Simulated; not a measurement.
# Al2LuGe2, r2SCAN +U: a self-consistent calculation at fixed positions

Program: an electronic-structure code (development build), plane waves with its own PAW datasets. The cell matches entry 1537026 of the Crystallography Open Database, at 1.034 times its volume per atom.

## Input

Lengths are in Å, energies in eV and positions fractional. Keys for the starting density, mixing and convergence are left out.

```yaml
crystal:
  lattice:
    - [4.205929, 0.0, 0.0]
    - [-2.102965, 3.642446, 0.0]
    - [0.0, 0.0, 6.688034]
  atoms:
    - { symbol: Al, position: [0.3333, 0.6667, 0.6415] }
    - { symbol: Al, position: [0.6667, 0.3333, 0.3585] }
    - { symbol: Lu, position: [0.0, 0.0, 0.0] }
    - { symbol: Ge, position: [0.3333, 0.6667, 0.25137] }
    - { symbol: Ge, position: [0.6667, 0.3333, 0.74863] }
kpoints:
  mp_grid: { grid: [5, 5, 3], shift: [0.0, 0.0, 0.0] }
magnetization:
  spin_polarized: false
scf:
  occupations: { method: fermi_dirac }
  lower_state_search: "off"
hamiltonian:
  pseudopotentials: { kind: paw }
  xc: r2scan
  hubbard:
    projectors: all-electron-ortho-atomic
    sites: [{ species: Lu, l: f, u_eff: 3.44 }]
basis:
  ecutwfc: 500
```

## Result

- Free energy: -24432.4171 eV per cell, -4886.4834 eV per atom (its zero depends on the PAW datasets)
- Energy extrapolated to zero smearing: -24432.3938 eV per cell
- Valence electrons: 59
- k-points at the start of the run: 24
- Spin: not polarised

Electrons near each atom are the smooth valence density's integral over a sphere (radii in Å: Al 1.40, Lu 1.40, Ge 1.40). The spheres may overlap, only waves up to 11 Å⁻¹ are summed, and the values aren't ionic charges.

| Atom | Electrons |
|---|---|
| Al 1 | 2.17 |
| Al 2 | 2.17 |
| Lu 3 | 22.79 |
| Ge 4 | 13.31 |
| Ge 5 | 13.31 |

Eigenvalues of the Hubbard occupation matrices (for one spin):

- Lu 3 4f: 1.00 1.00 1.00 1.00 1.00 1.00 1.00

Long-wave Fourier components of the smooth valence density, as its integral over the cell times exp(-iG·r), in electrons:

| h k l | d, Å | Re | Im |
|---|---|---|---|
| 0 0 1 | 6.688 | 19.8 | 0.00 |
| 1 0 0 | 3.642 | 7.25 | 0.00 |
| 0 1 0 | 3.642 | 7.25 | 0.00 |
| 1 -1 0 | 3.642 | 7.23 | 0.00 |
| 0 0 2 | 3.344 | -2.86 | 0.00 |
| 1 0 1 | 3.199 | 1.56 | 0.00 |
| 1 0 -1 | 3.199 | 34.9 | 0.00 |
| 0 1 1 | 3.199 | 34.9 | 0.00 |
| 0 1 -1 | 3.199 | 1.56 | 0.00 |
| 1 -1 1 | 3.199 | 34.9 | 0.00 |
| 1 -1 -1 | 3.199 | 1.56 | 0.00 |
| 0 1 2 | 2.463 | 23.5 | 0.00 |
| 0 1 -2 | 2.463 | 23.8 | 0.00 |
| 1 0 2 | 2.463 | 23.8 | 0.00 |

This state isn't known to be the ground state.
